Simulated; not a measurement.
# TlYb2Cl5Br, r2SCAN: a self-consistent calculation at fixed positions

Program: an electronic-structure code (development build), plane waves with its own PAW datasets. The cell is a crystal's, with a point defect. It was generated, and needn't be a real material.

## Input

Lengths are in Å, energies in eV and positions fractional. Keys for the starting density, mixing and convergence are left out.

```yaml
crystal:
  lattice:
    - [-0.077964, 4.91925, 4.917514]
    - [4.886488, 0.036968, 4.802582]
    - [4.950442, 4.868272, -0.026986]
  atoms:
    - { symbol: Tl, position: [0.999482, 0.004991, 3.8e-05] }
    - { symbol: Yb, position: [0.226909, 0.259957, 0.261553] }
    - { symbol: Yb, position: [0.782474, 0.7659, 0.753379] }
    - { symbol: Cl, position: [0.744777, 0.233004, 0.244265] }
    - { symbol: Cl, position: [0.234325, 0.748566, 0.233655] }
    - { symbol: Cl, position: [0.232845, 0.807575, 0.73331] }
    - { symbol: Cl, position: [0.747078, 0.245309, 0.742058] }
    - { symbol: Br, position: [0.224593, 0.248861, 0.748819] }
    - { symbol: Cl, position: [0.773558, 0.747017, 0.212907] }
kpoints:
  mp_grid: { grid: [3, 3, 3], shift: [0.0, 0.5, 0.0] }
magnetization:
  spin_polarized: false
scf:
  occupations: { method: fermi_dirac }
  lower_state_search: standard
hamiltonian:
  pseudopotentials: { kind: paw }
  xc: r2scan
basis:
  ecutwfc: 500
```

## Result

- Free energy: -47289.6578 eV per cell, -5254.4064 eV per atom (its zero depends on the PAW datasets)
- Energy extrapolated to zero smearing: -47289.6243 eV per cell
- Valence electrons: 103
- k-points at the start of the run: 14
- Spin: not polarised

Electrons near each atom are the smooth valence density's integral over a sphere (radii in Å: Tl 1.40, Yb 1.40, Cl 1.28, Br 1.40). The spheres may overlap, only waves up to 11 Å⁻¹ are summed, and the values aren't ionic charges.

| Atom | Electrons |
|---|---|
| Tl 1 | 11.96 |
| Yb 2 | 21.88 |
| Yb 3 | 21.89 |
| Cl 4 | 6.31 |
| Cl 5 | 6.35 |
| Cl 6 | 6.36 |
| Cl 7 | 6.28 |
| Br 8 | 6.36 |
| Cl 9 | 6.32 |

Long-wave Fourier components of the smooth valence density, as its integral over the cell times exp(-iG·r), in electrons:

| h k l | d, Å | Re | Im |
|---|---|---|---|
| 1 0 0 | 5.754 | 20.5 | 0.23 |
| 0 0 1 | 5.673 | 10.6 | -0.07 |
| 1 1 1 | 5.634 | 6.38 | 1.36 |
| 0 1 0 | 5.576 | 13.9 | -0.43 |
| 0 1 1 | 4.956 | -19.5 | 7.98 |
| 1 0 1 | 4.875 | -19.4 | 4.47 |
| 1 1 0 | 4.871 | -18.2 | 4.19 |
| 1 0 -1 | 3.525 | 35.4 | 1.53 |
| 1 -1 0 | 3.479 | 34.4 | 0.04 |
| 2 1 1 | 3.477 | 33.3 | -8.57 |
| 1 1 2 | 3.471 | 33.3 | -8.03 |
| 1 2 1 | 3.425 | 34.5 | -7.58 |
| 0 1 -1 | 3.415 | 35.0 | -1.68 |
| 1 -1 -1 | 3.010 | 1.28 | -0.19 |

This state isn't known to be the ground state.
